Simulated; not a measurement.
# Ti10Co2Sb4, r2SCAN: a self-consistent calculation at fixed positions

Program: an electronic-structure code (development build), plane waves with its own PAW datasets. The cell is a known structure type with other elements put in, then strained and with its atoms displaced. It was generated, and needn't be a real material.

## Input

Lengths are in Å, energies in eV and positions fractional. Keys for the starting density, mixing and convergence are left out.

```yaml
crystal:
  lattice:
    - [0.012705, 0.028422, 5.392059]
    - [5.321563, -5.208456, 2.680523]
    - [5.157143, 5.056742, -2.655452]
  atoms:
    - { symbol: Ti, position: [0.204929, 0.861183, 0.269788] }
    - { symbol: Ti, position: [0.08202, 0.723139, 0.841676] }
    - { symbol: Ti, position: [0.805468, 0.131393, 0.733223] }
    - { symbol: Ti, position: [0.966236, 0.284109, 0.161658] }
    - { symbol: Ti, position: [0.281328, 0.291069, 0.875037] }
    - { symbol: Ti, position: [0.429947, 0.870786, 0.729856] }
    - { symbol: Ti, position: [0.697909, 0.729035, 0.119901] }
    - { symbol: Ti, position: [0.555775, 0.145022, 0.2667] }
    - { symbol: Ti, position: [0.736725, 0.490762, 0.498107] }
    - { symbol: Ti, position: [0.254581, 0.532278, 0.529134] }
    - { symbol: Co, position: [0.279488, 0.986048, 0.016657] }
    - { symbol: Co, position: [0.752079, 0.012682, 0.000561] }
    - { symbol: Sb, position: [0.641672, 0.502648, 0.819122] }
    - { symbol: Sb, position: [0.156867, 0.180198, 0.497576] }
    - { symbol: Sb, position: [0.370772, 0.501564, 0.179987] }
    - { symbol: Sb, position: [0.843468, 0.818835, 0.494082] }
kpoints:
  mp_grid: { grid: [4, 3, 3], shift: [0.5, 0.5, 0.0] }
magnetization:
  spin_polarized: false
scf:
  occupations: { method: fermi_dirac, width: 0.0827 }
  lower_state_search: "off"
hamiltonian:
  pseudopotentials: { kind: paw }
  xc: r2scan
basis:
  ecutwfc: 500
```

## Result

- Free energy: -61308.9189 eV per cell, -3831.8074 eV per atom (its zero depends on the PAW datasets)
- Energy extrapolated to zero smearing: -61308.7073 eV per cell
- Valence electrons: 214
- k-points at the start of the run: 18
- Spin: not polarised

Electrons near each atom are the smooth valence density's integral over a sphere (radii in Å: Ti 1.40, Co 1.39, Sb 1.40). The spheres may overlap, only waves up to 11 Å⁻¹ are summed, and the values aren't ionic charges.

| Atom | Electrons |
|---|---|
| Ti 1 | 10.79 |
| Ti 2 | 10.82 |
| Ti 3 | 10.73 |
| Ti 4 | 10.81 |
| Ti 5 | 10.75 |
| Ti 6 | 10.80 |
| Ti 7 | 10.84 |
| Ti 8 | 10.85 |
| Ti 9 | 11.05 |
| Ti 10 | 11.13 |
| Co 11 | 16.94 |
| Co 12 | 16.83 |
| Sb 13 | 13.49 |
| Sb 14 | 13.40 |
| Sb 15 | 13.44 |
| Sb 16 | 13.44 |

Long-wave Fourier components of the smooth valence density, as its integral over the cell times exp(-iG·r), in electrons:

| h k l | d, Å | Re | Im |
|---|---|---|---|
| 0 1 0 | 7.450 | 15.1 | 2.09 |
| 0 0 1 | 7.236 | 17.2 | -0.42 |
| 0 1 1 | 5.238 | 18.5 | -3.90 |
| 0 1 -1 | 5.145 | 24.8 | 2.19 |
| 1 1 0 | 4.804 | 4.43 | -1.75 |
| 1 0 0 | 4.797 | -5.14 | -3.26 |
| 1 0 -1 | 4.784 | -6.20 | -2.03 |
| 1 1 -1 | 4.755 | 1.37 | -2.46 |
| 0 2 0 | 3.725 | 15.1 | 0.04 |
| 0 0 2 | 3.618 | 11.7 | -4.68 |
| 1 -1 -1 | 3.554 | -9.85 | 4.82 |
| 1 2 0 | 3.552 | -19.1 | 3.56 |
| 1 -1 0 | 3.544 | 12.3 | 2.25 |
| 1 1 1 | 3.522 | 4.30 | 2.39 |

This state isn't known to be the ground state.
